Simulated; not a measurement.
# U2Cl8, a composed functional: a self-consistent calculation at fixed positions

Program: an electronic-structure code (development build), plane waves with its own PAW datasets. The cell is a known structure type with other elements put in, at an estimated volume. It was generated, and needn't be a real material.

## Input

Lengths are in Å, energies in eV and positions fractional. Keys for the starting density, mixing and convergence are left out.

```yaml
crystal:
  lattice:
    - [-4.161411, 4.161411, 3.761411]
    - [4.161411, -4.161411, 3.761411]
    - [4.161411, 4.161411, -3.761411]
  atoms:
    - { symbol: U, position: [0.125, 0.875, 0.25] }
    - { symbol: U, position: [0.875, 0.125, 0.75] }
    - { symbol: Cl, position: [0.354, 0.796, 0.558] }
    - { symbol: Cl, position: [0.796, 0.738, 0.442] }
    - { symbol: Cl, position: [0.738, 0.796, 0.942] }
    - { symbol: Cl, position: [0.796, 0.354, 0.058] }
    - { symbol: Cl, position: [0.646, 0.204, 0.442] }
    - { symbol: Cl, position: [0.204, 0.646, 0.942] }
    - { symbol: Cl, position: [0.262, 0.204, 0.058] }
    - { symbol: Cl, position: [0.204, 0.262, 0.558] }
kpoints:
  mp_grid: { grid: [3, 3, 3], shift: [0.0, 0.0, 0.0] }
magnetization:
  spin_polarized: false
scf:
  occupations: { method: cold, width: 0.019 }
  lower_state_search: "off"
hamiltonian:
  pseudopotentials: { kind: paw }
  xc: { exchange: { b88: 0.14, slater: 0.86 }, correlation: vwn5 }
basis:
  ecutwfc: 420
```

## Result

- Free energy: -36013.1185 eV per cell, -3601.3119 eV per atom (its zero depends on the PAW datasets)
- Energy extrapolated to zero smearing: -36013.1184 eV per cell
- Valence electrons: 84
- k-points at the start of the run: 6
- Spin: not polarised

Electrons near each atom are the smooth valence density's integral over a sphere (radii in Å: U 1.40, Cl 1.28). The spheres may overlap, only waves up to 11 Å⁻¹ are summed, and the values aren't ionic charges.

| Atom | Electrons |
|---|---|
| U 1 | 10.80 |
| U 2 | 10.80 |
| Cl 3 | 6.21 |
| Cl 4 | 6.21 |
| Cl 5 | 6.21 |
| Cl 6 | 6.21 |
| Cl 7 | 6.21 |
| Cl 8 | 6.21 |
| Cl 9 | 6.21 |
| Cl 10 | 6.21 |

Long-wave Fourier components of the smooth valence density, as the integral over the cell of the density times exp(-iG·r), in electrons:

| h k l | d, Å | Re | Im |
|---|---|---|---|
| 0 1 0 | 5.581 | 13.1 | 0.00 |
| 0 1 -1 | 5.581 | -13.1 | 0.00 |
| 1 0 0 | 5.581 | 13.1 | 0.00 |
| 1 0 -1 | 5.581 | 13.1 | 0.00 |
| 1 -1 1 | 4.161 | -21.0 | 0.00 |
| 1 -1 -1 | 4.161 | 21.0 | 0.00 |
| 0 1 1 | 3.336 | 0.15 | 0.00 |
| 0 1 -2 | 3.336 | -0.15 | 0.00 |
| 1 0 1 | 3.336 | -0.15 | 0.00 |
| 1 0 -2 | 3.336 | -0.15 | 0.00 |
| 1 -2 0 | 3.336 | -0.15 | 0.00 |
| 1 -2 1 | 3.336 | -0.15 | 0.00 |
| 2 -1 0 | 3.336 | -0.15 | 0.00 |
| 2 -1 -1 | 3.336 | 0.15 | 0.00 |

This state isn't known to be the ground state.
